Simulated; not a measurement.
# CuO2H2, PBE: a self-consistent calculation at fixed positions

Program: an electronic-structure code (development build), plane waves with its own PAW datasets. The cell is a known structure type with other elements put in, at an estimated volume. It was generated, and needn't be a real material.

## Input

Lengths are in Å, energies in eV and positions fractional. Keys for the starting density, mixing and convergence are left out.

```yaml
crystal:
  lattice:
    - [1.55342, 2.690613, 0.0]
    - [-3.106851, 0.0, 0.0]
    - [0.0, 0.0, 4.705171]
  atoms:
    - { symbol: Cu, position: [0.0, 0.0, 0.0] }
    - { symbol: O, position: [0.66667, 0.33334, 0.2203] }
    - { symbol: O, position: [0.33333, 0.66666, 0.7797] }
    - { symbol: H, position: [0.66667, 0.33334, 0.413] }
    - { symbol: H, position: [0.33333, 0.66666, 0.587] }
kpoints:
  mp_grid: { grid: [7, 7, 4], shift: [0.0, 0.0, 0.5] }
magnetization:
  spin_polarized: false
scf:
  occupations: { method: fermi_dirac, width: 0.0289 }
  lower_state_search: "off"
hamiltonian:
  pseudopotentials: { kind: paw }
  xc: pbe
basis:
  ecutwfc: 420
```

## Result

- Free energy: -7789.8375 eV per cell, -1557.9675 eV per atom (its zero depends on the PAW datasets)
- Energy extrapolated to zero smearing: -7789.8308 eV per cell
- Valence electrons: 33
- k-points at the start of the run: 24
- Spin: not polarised

Electrons near each atom are the smooth valence density's integral over a sphere (radii in Å: Cu 1.40, O 0.95, H 0.66). The spheres may overlap, only waves up to 11 Å⁻¹ are summed, and the values aren't ionic charges.

| Atom | Electrons |
|---|---|
| Cu 1 | 18.83 |
| O 2 | 5.91 |
| O 3 | 5.91 |
| H 4 | 1.24 |
| H 5 | 1.24 |

Long-wave Fourier components of the smooth valence density, as its integral over the cell times exp(-iG·r), in electrons:

| h k l | d, Å | Re | Im |
|---|---|---|---|
| 0 0 1 | 4.705 | 17.5 | 0.00 |
| 1 -1 0 | 2.691 | 9.15 | 0.00 |
| 0 1 0 | 2.691 | 9.15 | 0.00 |
| 1 0 0 | 2.691 | 9.15 | 0.00 |
| 0 0 2 | 2.353 | 6.10 | 0.00 |
| 1 -1 1 | 2.336 | 5.78 | 0.00 |
| 1 -1 -1 | 2.336 | 19.0 | 0.00 |
| 0 1 1 | 2.336 | 5.78 | 0.00 |
| 0 1 -1 | 2.336 | 19.0 | 0.00 |
| 1 0 1 | 2.336 | 19.0 | 0.00 |
| 1 0 -1 | 2.336 | 5.78 | 0.00 |
| 1 -1 2 | 1.771 | 11.4 | 0.00 |
| 1 -1 -2 | 1.771 | 13.6 | 0.00 |
| 0 1 2 | 1.771 | 11.4 | 0.00 |

This state isn't known to be the ground state.
